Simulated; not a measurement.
# Mn4Sb2, PBE: a self-consistent calculation at fixed positions

Program: an electronic-structure code (development build), plane waves with its own PAW datasets. The cell is strained, with displaced atoms. It was generated, and needn't be a real material.

## Input

Lengths are in Å, energies in eV and positions fractional. Keys for the starting density, mixing and convergence are left out.

```yaml
crystal:
  lattice:
    - [3.988538, -0.002657, 0.016877]
    - [-0.002657, 4.045338, -3.3e-05]
    - [0.027137, -5.3e-05, 6.402257]
  atoms:
    - { symbol: Mn, position: [0.958903, 0.033964, 0.979182] }
    - { symbol: Mn, position: [0.507802, 0.476393, 0.997344] }
    - { symbol: Sb, position: [0.489645, 0.020771, 0.735614] }
    - { symbol: Sb, position: [0.995089, 0.500459, 0.295522] }
    - { symbol: Mn, position: [0.474091, 0.959211, 0.285] }
    - { symbol: Mn, position: [0.068785, 0.514412, 0.702658] }
kpoints:
  mp_grid: { grid: [5, 5, 3], shift: [0.0, 0.0, 0.0] }
magnetization:
  spin_polarized: false
scf:
  occupations: { method: fermi_dirac }
  lower_state_search: "off"
hamiltonian:
  pseudopotentials: { kind: paw }
  xc: pbe
basis:
  ecutwfc: 420
```

## Result

- Free energy: -28561.0154 eV per cell, -4760.1692 eV per atom (its zero depends on the PAW datasets)
- Energy extrapolated to zero smearing: -28560.7969 eV per cell
- Valence electrons: 90
- k-points at the start of the run: 38
- Spin: not polarised

Electrons near each atom are the smooth valence density's integral over a sphere (radii in Å: Mn 1.40, Sb 1.40). The spheres may overlap, only waves up to 11 Å⁻¹ are summed, and the values aren't ionic charges.

| Atom | Electrons |
|---|---|
| Mn 1 | 14.68 |
| Mn 2 | 14.65 |
| Sb 3 | 13.39 |
| Sb 4 | 13.22 |
| Mn 5 | 14.31 |
| Mn 6 | 14.47 |

Long-wave Fourier components of the smooth valence density, as its integral over the cell times exp(-iG·r), in electrons:

| h k l | d, Å | Re | Im |
|---|---|---|---|
| 0 0 1 | 6.402 | 15.5 | 2.24 |
| 0 1 0 | 4.045 | -0.58 | -1.59 |
| 1 0 0 | 3.988 | -1.31 | -3.71 |
| 0 1 -1 | 3.420 | -0.89 | -3.94 |
| 0 1 1 | 3.420 | 6.07 | -5.79 |
| 1 0 1 | 3.398 | 0.37 | 7.81 |
| 1 0 -1 | 3.372 | -6.15 | 2.47 |
| 0 0 2 | 3.201 | -14.5 | 5.11 |
| 1 -1 0 | 2.842 | -17.4 | 5.05 |
| 1 1 0 | 2.838 | -14.7 | 2.72 |
| 1 -1 1 | 2.603 | 23.6 | 3.29 |
| 1 1 1 | 2.600 | 16.7 | 2.57 |
| 1 -1 -1 | 2.592 | 26.4 | -0.30 |
| 1 1 -1 | 2.589 | 34.8 | -0.86 |

This state isn't known to be the ground state.
